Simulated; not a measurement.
# C4O8, a composed functional: a self-consistent calculation at fixed positions

Program: an electronic-structure code (development build), plane waves with its own PAW datasets. The cell is strained, with displaced atoms. It was generated, and needn't be a real material.

## Input

Lengths are in Å, energies in eV and positions fractional. Keys for the starting density, mixing and convergence are left out.

```yaml
crystal:
  lattice:
    - [5.67941132, 0.02360617, 0.00080849]
    - [0.02360617, 5.67926269, -0.0506163]
    - [0.00080849, -0.0506163, 5.6696195]
  atoms:
    - { symbol: C, position: [0.98318447, 0.00103762, 0.99948318] }
    - { symbol: C, position: [0.51153148, 0.98860625, 0.50370399] }
    - { symbol: C, position: [0.51802124, 0.48945255, 0.97719525] }
    - { symbol: C, position: [0.9944818, 0.47869818, 0.51346254] }
    - { symbol: O, position: [0.11289303, 0.10623947, 0.09742998] }
    - { symbol: O, position: [0.39515504, 0.92127132, 0.60764952] }
    - { symbol: O, position: [0.6159662, 0.38242455, 0.90550908] }
    - { symbol: O, position: [0.88205233, 0.60357704, 0.36942663] }
    - { symbol: O, position: [0.87698608, 0.8874403, 0.88899173] }
    - { symbol: O, position: [0.62674443, 0.11550826, 0.37886141] }
    - { symbol: O, position: [0.38782516, 0.60458461, 0.09588489] }
    - { symbol: O, position: [0.08299165, 0.39420636, 0.59793991] }
kpoints:
  mp_grid: { grid: [3, 3, 3], shift: [0.0, 0.5, 0.5] }
magnetization:
  spin_polarized: false
scf:
  occupations: { method: fermi_dirac }
  lower_state_search: "off"
hamiltonian:
  pseudopotentials: { kind: paw }
  xc: { exchange: r2scan, correlation: pbe }
basis:
  ecutwfc: 500
```

## Result

- Free energy: -5530.0890 eV per cell, -460.8407 eV per atom (its zero depends on the PAW datasets)
- Energy extrapolated to zero smearing: -5530.0890 eV per cell
- Valence electrons: 64
- k-points at the start of the run: 14
- Spin: not polarised

Electrons near each atom are the smooth valence density's integral over a sphere (radii in Å: C 1.06, O 0.95). The spheres may overlap, only waves up to 11 Å⁻¹ are summed, and the values aren't ionic charges.

| Atom | Electrons |
|---|---|
| C 1 | 6.85 |
| C 2 | 6.89 |
| C 3 | 7.43 |
| C 4 | 7.46 |
| O 5 | 6.20 |
| O 6 | 6.46 |
| O 7 | 6.62 |
| O 8 | 5.92 |
| O 9 | 6.24 |
| O 10 | 5.99 |
| O 11 | 6.05 |
| O 12 | 6.77 |

Long-wave Fourier components of the smooth valence density, as its integral over the cell times exp(-iG·r), in electrons:

| h k l | d, Å | Re | Im |
|---|---|---|---|
| 1 0 0 | 5.679 | 0.47 | 3.02 |
| 0 1 0 | 5.678 | 0.34 | -1.57 |
| 0 0 1 | 5.669 | 1.34 | -0.44 |
| 0 1 -1 | 4.048 | -0.47 | -0.10 |
| 1 1 0 | 4.032 | -0.80 | -0.59 |
| 1 0 1 | 4.013 | -0.43 | -0.59 |
| 1 0 -1 | 4.011 | -1.34 | -0.08 |
| 1 -1 0 | 3.999 | -1.22 | -0.32 |
| 0 1 1 | 3.977 | -0.38 | 1.53 |
| 1 1 -1 | 3.305 | 25.9 | 1.70 |
| 1 -1 1 | 3.288 | 26.1 | -0.49 |
| 1 1 1 | 3.267 | 26.7 | 0.80 |
| 1 -1 -1 | 3.248 | 26.4 | -0.61 |
| 2 0 0 | 2.840 | 13.1 | 0.24 |

This state isn't known to be the ground state.
